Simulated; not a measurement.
# SiK2Se6, r2SCAN: a self-consistent calculation at fixed positions

Program: an electronic-structure code (development build), plane waves with its own PAW datasets. The cell is a known structure type with other elements put in, at an estimated volume. It was generated, and needn't be a real material.

## Input

Lengths are in Å, energies in eV and positions fractional. Keys for the starting density, mixing and convergence are left out.

```yaml
crystal:
  lattice:
    - [0.0, 4.744616, 4.744616]
    - [4.744616, 0.0, 4.744616]
    - [4.744616, 4.744616, 0.0]
  atoms:
    - { symbol: Si, position: [0.0, 0.0, 0.0] }
    - { symbol: K, position: [0.25, 0.25, 0.25] }
    - { symbol: K, position: [0.75, 0.75, 0.75] }
    - { symbol: Se, position: [0.7905, 0.2095, 0.2095] }
    - { symbol: Se, position: [0.2095, 0.7905, 0.2095] }
    - { symbol: Se, position: [0.2095, 0.7905, 0.7905] }
    - { symbol: Se, position: [0.7905, 0.2095, 0.7905] }
    - { symbol: Se, position: [0.2095, 0.2095, 0.7905] }
    - { symbol: Se, position: [0.7905, 0.7905, 0.2095] }
kpoints:
  mp_grid: { grid: [4, 4, 4], shift: [0.0, 0.0, 0.0] }
magnetization:
  spin_polarized: false
scf:
  occupations: { method: fermi_dirac }
  lower_state_search: "off"
hamiltonian:
  pseudopotentials: { kind: paw }
  xc: r2scan
basis:
  ecutwfc: 500
```

## Result

- Free energy: -36587.4521 eV per cell, -4065.2725 eV per atom (its zero depends on the PAW datasets)
- Energy extrapolated to zero smearing: -36587.4202 eV per cell
- Valence electrons: 118
- k-points at the start of the run: 8
- Spin: not polarised

Electrons near each atom are the smooth valence density's integral over a sphere (radii in Å: Si 1.40, K 1.40, Se 1.40). The spheres may overlap, only waves up to 11 Å⁻¹ are summed, and the values aren't ionic charges.

| Atom | Electrons |
|---|---|
| Si 1 | 7.31 |
| K 2 | 7.84 |
| K 3 | 7.84 |
| Se 4 | 15.33 |
| Se 5 | 15.33 |
| Se 6 | 15.33 |
| Se 7 | 15.33 |
| Se 8 | 15.33 |
| Se 9 | 15.33 |

Long-wave Fourier components of the smooth valence density, as its integral over the cell times exp(-iG·r), in electrons:

| h k l | d, Å | Re | Im |
|---|---|---|---|
| 0 1 0 | 5.479 | 23.9 | 0.00 |
| 1 0 0 | 5.479 | 23.9 | 0.00 |
| 1 1 1 | 5.479 | 23.9 | 0.00 |
| 0 0 1 | 5.479 | 23.9 | 0.00 |
| 0 1 1 | 4.745 | 19.3 | 0.00 |
| 1 0 1 | 4.745 | 19.3 | 0.00 |
| 1 1 0 | 4.745 | 19.3 | 0.00 |
| 1 -1 0 | 3.355 | -4.76 | 0.00 |
| 1 2 1 | 3.355 | -4.76 | 0.00 |
| 2 1 1 | 3.355 | -4.76 | 0.00 |
| 0 1 -1 | 3.355 | -4.76 | 0.00 |
| 1 0 -1 | 3.355 | -4.76 | 0.00 |
| 1 1 2 | 3.355 | -4.76 | 0.00 |
| 0 2 1 | 2.861 | -2.87 | 0.00 |

This state isn't known to be the ground state.
